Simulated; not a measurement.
# AlHf7O16, r2SCAN: a self-consistent calculation at fixed positions

Program: an electronic-structure code (development build), plane waves with its own PAW datasets. The cell is a crystal's, with a point defect. It was generated, and needn't be a real material.

## Input

Lengths are in Å, energies in eV and positions fractional. Keys for the starting density, mixing and convergence are left out.

```yaml
crystal:
  lattice:
    - [0.0, 5.07422463, 5.07422463]
    - [5.07422463, 0.0, 5.07422463]
    - [5.07422463, 5.07422463, 0.0]
  atoms:
    - { symbol: Al, position: [0.0, 0.0, 0.0] }
    - { symbol: Hf, position: [0.0, 0.0, 0.5] }
    - { symbol: Hf, position: [0.0, 0.5, 0.0] }
    - { symbol: Hf, position: [0.0, 0.5, 0.5] }
    - { symbol: Hf, position: [0.5, 0.0, 0.0] }
    - { symbol: Hf, position: [0.5, 0.0, 0.5] }
    - { symbol: Hf, position: [0.5, 0.5, 0.0] }
    - { symbol: Hf, position: [0.5, 0.5, 0.5] }
    - { symbol: O, position: [0.125, 0.125, 0.125], spin: 0.125 }
    - { symbol: O, position: [0.125, 0.125, 0.625], spin: 0.125 }
    - { symbol: O, position: [0.125, 0.625, 0.125], spin: 0.125 }
    - { symbol: O, position: [0.125, 0.625, 0.625] }
    - { symbol: O, position: [0.625, 0.125, 0.125], spin: 0.125 }
    - { symbol: O, position: [0.625, 0.125, 0.625] }
    - { symbol: O, position: [0.625, 0.625, 0.125] }
    - { symbol: O, position: [0.625, 0.625, 0.625] }
    - { symbol: O, position: [0.375, 0.375, 0.375] }
    - { symbol: O, position: [0.375, 0.375, 0.875] }
    - { symbol: O, position: [0.375, 0.875, 0.375] }
    - { symbol: O, position: [0.375, 0.875, 0.875], spin: 0.125 }
    - { symbol: O, position: [0.875, 0.375, 0.375] }
    - { symbol: O, position: [0.875, 0.375, 0.875], spin: 0.125 }
    - { symbol: O, position: [0.875, 0.875, 0.375], spin: 0.125 }
    - { symbol: O, position: [0.875, 0.875, 0.875], spin: 0.125 }
kpoints:
  mp_grid: { grid: [3, 3, 3], shift: [0.0, 0.0, 0.0] }
magnetization:
  spin_polarized: true
scf:
  occupations: { method: fermi_dirac }
hamiltonian:
  pseudopotentials: { kind: paw }
  xc: r2scan
basis:
  ecutwfc: 500
```

## Result

- Free energy: -119810.5553 eV per cell, -4992.1065 eV per atom (its zero depends on the PAW datasets)
- Energy extrapolated to zero smearing: -119810.4808 eV per cell
- Valence electrons: 281
- k-points at the start of the run: 4
- Spin: collinear, with every site's spin moment under 0.01 μB

Electrons near each atom are the smooth valence density's integral over a sphere (radii in Å: Al 1.40, Hf 1.40, O 0.95). The spheres may overlap, only waves up to 11 Å⁻¹ are summed, and the values aren't ionic charges.

| Atom | Electrons |
|---|---|
| Al 1 | 2.00 |
| Hf 2 | 24.08 |
| Hf 3 | 24.08 |
| Hf 4 | 24.08 |
| Hf 5 | 24.08 |
| Hf 6 | 24.08 |
| Hf 7 | 24.08 |
| Hf 8 | 24.09 |
| O 9 | 5.80 |
| O 10 | 5.80 |
| O 11 | 5.80 |
| O 12 | 5.85 |
| O 13 | 5.80 |
| O 14 | 5.85 |
| O 15 | 5.85 |
| O 16 | 5.85 |
| O 17 | 5.85 |
| O 18 | 5.85 |
| O 19 | 5.85 |
| O 20 | 5.80 |
| O 21 | 5.85 |
| O 22 | 5.80 |
| O 23 | 5.80 |
| O 24 | 5.80 |

Long-wave Fourier components of the smooth valence density, as its integral over the cell times exp(-iG·r), in electrons:

| h k l | d, Å | Re | Im |
|---|---|---|---|
| 0 0 1 | 5.859 | -20.9 | 0.00 |
| 0 1 0 | 5.859 | -20.9 | 0.00 |
| 1 0 0 | 5.859 | -20.9 | 0.00 |
| 1 1 1 | 5.859 | -20.9 | 0.00 |
| 0 1 1 | 5.074 | -20.4 | 0.00 |
| 1 0 1 | 5.074 | -20.4 | 0.00 |
| 1 1 0 | 5.074 | -20.4 | 0.00 |
| 0 1 -1 | 3.588 | -18.4 | 0.00 |
| 1 0 -1 | 3.588 | -18.4 | 0.00 |
| 1 1 2 | 3.588 | -18.4 | 0.00 |
| 1 2 1 | 3.588 | -18.4 | 0.00 |
| 1 -1 0 | 3.588 | -18.4 | 0.00 |
| 2 1 1 | 3.588 | -18.4 | 0.00 |
| 0 1 2 | 3.060 | -17.2 | 0.00 |

This state isn't known to be the ground state.
